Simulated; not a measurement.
# Cr2Sb4, r2SCAN: a self-consistent calculation at fixed positions

Program: an electronic-structure code (development build), plane waves with its own PAW datasets. The cell is strained, with displaced atoms. It was generated, and needn't be a real material.

## Input

Lengths are in Å, energies in eV and positions fractional. Keys for the starting density, mixing and convergence are left out.

```yaml
crystal:
  lattice:
    - [6.121516, -0.134162, -0.098119]
    - [-0.153, 6.983923, -0.096498]
    - [-0.053255, -0.045927, 3.175857]
  atoms:
    - { symbol: Cr, position: [0.995032, 0.992282, 0.009136], spin: 3.0 }
    - { symbol: Cr, position: [0.501344, 0.494925, 0.502737], spin: 3.0 }
    - { symbol: Sb, position: [0.180853, 0.363763, 0.000281], spin: 0.0 }
    - { symbol: Sb, position: [0.817159, 0.63147, 0.013163], spin: 0.0 }
    - { symbol: Sb, position: [0.677092, 0.137778, 0.507881], spin: 0.0 }
    - { symbol: Sb, position: [0.329048, 0.862774, 0.504971], spin: 0.0 }
kpoints:
  mp_grid: { grid: [3, 3, 6], shift: [0.5, 0.5, 0.5] }
magnetization:
  spin_polarized: true
scf:
  occupations: { method: methfessel_paxton, width: 0.0807 }
hamiltonian:
  pseudopotentials: { kind: paw }
  xc: r2scan
basis:
  ecutwfc: 500
```

## Result

- Free energy: -32761.9502 eV per cell, -5460.3250 eV per atom (its zero depends on the PAW datasets)
- Energy extrapolated to zero smearing: -32761.9500 eV per cell
- Valence electrons: 88
- k-points at the start of the run: 27
- Spin: collinear
- Total spin moment of the cell: about 6.4 μB

Electrons near each atom are the smooth valence density's integral over a sphere (radii in Å: Cr 1.40, Sb 1.40). The spheres may overlap, only waves up to 11 Å⁻¹ are summed, and the values aren't ionic charges. The spin moments are the program's own, from other spheres that don't overlap.

| Atom | Electrons | Spin moment, μB |
|---|---|---|
| Cr 1 | 13.21 | 3.29 |
| Cr 2 | 13.35 | 3.10 |
| Sb 3 | 13.20 | -0.09 |
| Sb 4 | 13.22 | -0.09 |
| Sb 5 | 13.20 | -0.11 |
| Sb 6 | 13.18 | -0.11 |

Long-wave Fourier components of the smooth valence density, as the integral over the cell of the density times exp(-iG·r), in electrons:

| h k l | d, Å | Re | Im |
|---|---|---|---|
| 0 1 0 | 6.977 | -0.48 | -0.08 |
| 1 0 0 | 6.114 | -1.15 | 0.79 |
| 1 -1 0 | 4.703 | 9.90 | -0.35 |
| 1 1 0 | 4.500 | 9.67 | 0.53 |
| 0 2 0 | 3.488 | 15.1 | 1.59 |
| 0 0 1 | 3.174 | -0.02 | -0.43 |
| 1 -2 0 | 3.090 | -31.9 | 0.71 |
| 2 0 0 | 3.057 | -3.27 | 0.69 |
| 1 2 0 | 2.974 | 31.7 | 0.84 |
| 0 1 -1 | 2.921 | -5.07 | 0.30 |
| 0 1 1 | 2.857 | -3.58 | 0.81 |
| 1 0 -1 | 2.856 | 32.6 | 1.37 |
| 2 -1 0 | 2.847 | 21.2 | 0.38 |
| 1 0 1 | 2.779 | 32.8 | -1.18 |

This state isn't known to be the ground state.
